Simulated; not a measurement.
# Ca2Mn2Bi4, LDA +U: a self-consistent calculation at fixed positions

Program: an electronic-structure code (development build), plane waves with its own PAW datasets. The cell is strained, with displaced atoms. It was generated, and needn't be a real material.

## Input

Lengths are in Å, energies in eV and positions fractional. Keys for the starting density, mixing and convergence are left out.

```yaml
crystal:
  lattice:
    - [4.335559, 0.06585, -0.029378]
    - [0.06585, 4.546875, 0.001855]
    - [-0.072336, 0.004567, 11.007965]
  atoms:
    - { symbol: Ca, position: [0.997618, 0.517583, 0.726191] }
    - { symbol: Ca, position: [0.490143, 0.99032, 0.271475] }
    - { symbol: Mn, position: [0.980025, 0.001541, 0.999196], spin: 4.5, spin_axis: [0.44365, 0.0072, 0.89617] }
    - { symbol: Mn, position: [0.493498, 0.493907, 0.993979], spin: 4.5, spin_axis: [0.45063, 0.00639, -0.89269] }
    - { symbol: Bi, position: [0.987747, 0.002531, 0.497504] }
    - { symbol: Bi, position: [0.498755, 0.507648, 0.498644] }
    - { symbol: Bi, position: [0.980145, 0.505444, 0.163176] }
    - { symbol: Bi, position: [0.492032, 0.996655, 0.838054] }
kpoints:
  mp_grid: { grid: [4, 4, 2], shift: [0.0, 0.0, 0.5] }
magnetization:
  noncollinear: true
  spin_orbit: false
scf:
  occupations: { method: fermi_dirac }
hamiltonian:
  pseudopotentials: { kind: paw }
  xc: lda
  hubbard:
    projectors: all-electron-ortho-atomic
    sites: [{ species: Mn, l: d, u_eff: 4.13 }]
basis:
  ecutwfc: 420
```

## Result

- Free energy: -59569.9387 eV per cell, -7446.2423 eV per atom (its zero depends on the PAW datasets)
- Energy extrapolated to zero smearing: -59569.8984 eV per cell
- Valence electrons: 110
- k-points at the start of the run: 32
- Spin: spinor wavefunctions
- Total spin moment of the cell: about (0.0, 0.0, 0.0) μB

Electrons near each atom are the smooth valence density's integral over a sphere (radii in Å: Ca 1.40, Mn 1.40, Bi 1.40). The spheres may overlap, only waves up to 11 Å⁻¹ are summed, and the values aren't ionic charges. The spin moments are the program's own, under a smooth weight round each atom that overlaps its neighbours', so an atom can show some of a neighbour's spin and they needn't add up to the total.

| Atom | Electrons | Spin moment (x, y, z), μB |
|---|---|---|
| Ca 1 | 8.44 | 0.00, 0.00, 0.00 |
| Ca 2 | 8.44 | 0.00, 0.00, 0.00 |
| Mn 3 | 13.98 | -0.02, 0.00, 4.05 |
| Mn 4 | 13.97 | 0.01, 0.00, -4.05 |
| Bi 5 | 12.94 | 0.00, 0.00, -0.01 |
| Bi 6 | 12.94 | 0.00, 0.00, 0.01 |
| Bi 7 | 13.06 | 0.00, 0.00, 0.00 |
| Bi 8 | 13.09 | 0.00, 0.00, 0.00 |

Eigenvalues of the Hubbard occupation matrices (spin and orbital together):

- Mn 3 3d: 0.06 0.08 0.08 0.10 0.12 0.99 0.99 0.99 0.99 0.99
- Mn 4 3d: 0.06 0.08 0.08 0.10 0.12 0.99 0.99 0.99 0.99 0.99

Long-wave Fourier components of the smooth valence density, as its integral over the cell times exp(-iG·r), in electrons:

| h k l | d, Å | Re | Im |
|---|---|---|---|
| 0 0 1 | 11.007 | 12.7 | 0.20 |
| 0 0 2 | 5.504 | 24.1 | 1.56 |
| 0 1 0 | 4.545 | 0.06 | 1.65 |
| 1 0 0 | 4.334 | -0.18 | 2.25 |
| 0 1 1 | 4.203 | -0.03 | 2.98 |
| 0 1 -1 | 4.200 | 0.38 | -4.56 |
| 1 0 -1 | 4.051 | -1.29 | 5.17 |
| 1 0 1 | 4.014 | 0.80 | -3.66 |
| 0 0 3 | 3.669 | -9.82 | 1.13 |
| 0 1 2 | 3.507 | 0.33 | 17.9 |
| 0 1 -2 | 3.503 | -0.15 | -20.9 |
| 1 0 -2 | 3.427 | -1.67 | 21.7 |
| 1 0 2 | 3.383 | 1.40 | -18.4 |
| 1 1 0 | 3.184 | 9.58 | 0.73 |

This state isn't known to be the ground state.
